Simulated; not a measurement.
# O6Cr2, a composed functional: a self-consistent calculation at fixed positions

Program: an electronic-structure code (development build), plane waves with its own PAW datasets. The cell is strained, with displaced atoms. It was generated, and needn't be a real material.

## Input

Lengths are in Å, energies in eV and positions fractional. Keys for the starting density, mixing and convergence are left out.

```yaml
crystal:
  lattice:
    - [2.42643116, 4.23981489, -0.00845317]
    - [2.41917735, -4.23575524, 0.07230604]
    - [-0.07657278, 0.05420125, -5.83200171]
  atoms:
    - { symbol: O, position: [0.13847793, 0.45157969, 0.75449613] }
    - { symbol: O, position: [0.45429418, 0.13767513, 0.24525699] }
    - { symbol: Cr, position: [0.90190377, 0.10491703, 0.75101849] }
    - { symbol: Cr, position: [0.10602487, 0.9055676, 0.25112809] }
    - { symbol: O, position: [0.88204532, 0.88429509, 0.00057686] }
    - { symbol: O, position: [0.88350837, 0.88323397, 0.49768121] }
    - { symbol: O, position: [0.65916732, 0.20136657, 0.75235195] }
    - { symbol: O, position: [0.20601396, 0.65827431, 0.25106231] }
kpoints:
  mp_grid: { grid: [4, 4, 3], shift: [0.0, 0.0, 0.5] }
magnetization:
  spin_polarized: false
scf:
  occupations: { method: fermi_dirac }
  lower_state_search: "off"
hamiltonian:
  pseudopotentials: { kind: paw }
  xc: { exchange: r2scan, correlation: pbesol }
basis:
  ecutwfc: 500
```

## Result

- Free energy: -10186.3648 eV per cell, -1273.2956 eV per atom (its zero depends on the PAW datasets)
- Energy extrapolated to zero smearing: -10186.3648 eV per cell
- Valence electrons: 64
- k-points at the start of the run: 26
- Spin: not polarised

Electrons near each atom are the smooth valence density's integral over a sphere (radii in Å: O 0.95, Cr 1.40). The spheres may overlap, only waves up to 11 Å⁻¹ are summed, and the values aren't ionic charges.

| Atom | Electrons |
|---|---|
| O 1 | 5.87 |
| O 2 | 5.86 |
| Cr 3 | 17.30 |
| Cr 4 | 17.15 |
| O 5 | 5.73 |
| O 6 | 5.77 |
| O 7 | 5.89 |
| O 8 | 5.82 |

Long-wave Fourier components of the smooth valence density, as its integral over the cell times exp(-iG·r), in electrons:

| h k l | d, Å | Re | Im |
|---|---|---|---|
| 0 0 1 | 5.830 | 0.37 | -0.12 |
| 1 -1 0 | 4.237 | 2.88 | 0.34 |
| 1 0 0 | 4.209 | 22.0 | 0.56 |
| 0 1 0 | 4.202 | 22.4 | 0.34 |
| 0 1 -1 | 3.462 | -18.0 | 3.75 |
| 1 -1 1 | 3.459 | -25.1 | -0.01 |
| 1 0 -1 | 3.435 | 17.9 | -3.98 |
| 1 -1 -1 | 3.397 | 24.6 | 0.35 |
| 1 0 1 | 3.391 | -18.1 | 4.06 |
| 0 1 1 | 3.358 | 17.8 | -4.37 |
| 0 0 2 | 2.915 | -26.5 | 0.51 |
| 2 -1 0 | 2.442 | 5.25 | 13.5 |
| 1 -2 0 | 2.438 | 5.19 | -13.6 |
| 0 1 -2 | 2.432 | -4.90 | 10.1 |

This state isn't known to be the ground state.
